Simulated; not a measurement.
# Rb2F6Sn, RPBE: a self-consistent calculation at fixed positions

Program: an electronic-structure code (development build), plane waves with its own PAW datasets. The cell is disordered. It was generated, and needn't be a real material.

## Input

Lengths are in Å, energies in eV and positions fractional. Keys for the starting density, mixing and convergence are left out.

```yaml
crystal:
  lattice:
    - [6.002108, 1.45456, -0.120235]
    - [0.393905, 4.768805, 1.112258]
    - [-0.636659, 0.121713, 5.394893]
  atoms:
    - { symbol: Rb, position: [0.704628, 0.828746, 0.604826] }
    - { symbol: Rb, position: [0.335662, 0.438378, 0.935545] }
    - { symbol: F, position: [0.258177, 0.072387, 0.653314] }
    - { symbol: F, position: [0.434279, 0.555935, 0.395973] }
    - { symbol: F, position: [0.164542, 0.476158, 0.412243] }
    - { symbol: F, position: [0.437554, 0.842715, 0.153938] }
    - { symbol: F, position: [0.185495, 0.835339, 0.378644] }
    - { symbol: F, position: [0.798387, 0.24748, 0.907897] }
    - { symbol: Sn, position: [0.862685, 0.354002, 0.278322] }
kpoints:
  mp_grid: { grid: [3, 4, 4], shift: [0.0, 0.5, 0.5] }
magnetization:
  spin_polarized: false
scf:
  occupations: { method: fermi_dirac }
  lower_state_search: "off"
hamiltonian:
  pseudopotentials: { kind: paw }
  xc: rpbe
basis:
  ecutwfc: 420
```

## Result

- Free energy: -17435.4286 eV per cell, -1937.2698 eV per atom (its zero depends on the PAW datasets)
- Energy extrapolated to zero smearing: -17435.3218 eV per cell
- Valence electrons: 74
- k-points at the start of the run: 24
- Spin: not polarised

Electrons near each atom are the smooth valence density's integral over a sphere (radii in Å: Rb 1.40, F 0.96, Sn 1.40). The spheres may overlap, only waves up to 11 Å⁻¹ are summed, and the values aren't ionic charges.

| Atom | Electrons |
|---|---|
| Rb 1 | 7.51 |
| Rb 2 | 7.52 |
| F 3 | 6.62 |
| F 4 | 6.67 |
| F 5 | 6.66 |
| F 6 | 6.63 |
| F 7 | 6.63 |
| F 8 | 6.68 |
| Sn 9 | 11.99 |

Long-wave Fourier components of the smooth valence density, as its integral over the cell times exp(-iG·r), in electrons:

| h k l | d, Å | Re | Im |
|---|---|---|---|
| 1 0 0 | 5.750 | -2.63 | -7.82 |
| 0 0 1 | 5.155 | -11.0 | -12.4 |
| 0 1 0 | 4.479 | -8.55 | -2.57 |
| 1 1 0 | 4.332 | 7.57 | -12.1 |
| 1 0 -1 | 4.330 | -2.14 | 10.5 |
| 0 1 1 | 4.009 | 4.91 | 1.95 |
| 1 1 1 | 3.531 | -4.41 | -8.45 |
| 1 0 1 | 3.483 | -5.93 | 5.39 |
| 1 1 -1 | 3.136 | 11.8 | 7.47 |
| 1 -1 -1 | 3.090 | -10.3 | -12.8 |
| 1 -1 0 | 3.059 | -10.6 | 9.94 |
| 0 1 -1 | 2.978 | -3.32 | -18.1 |
| 2 1 0 | 2.921 | 6.34 | -0.12 |
| 2 0 0 | 2.875 | -15.0 | 11.7 |

This state isn't known to be the ground state.
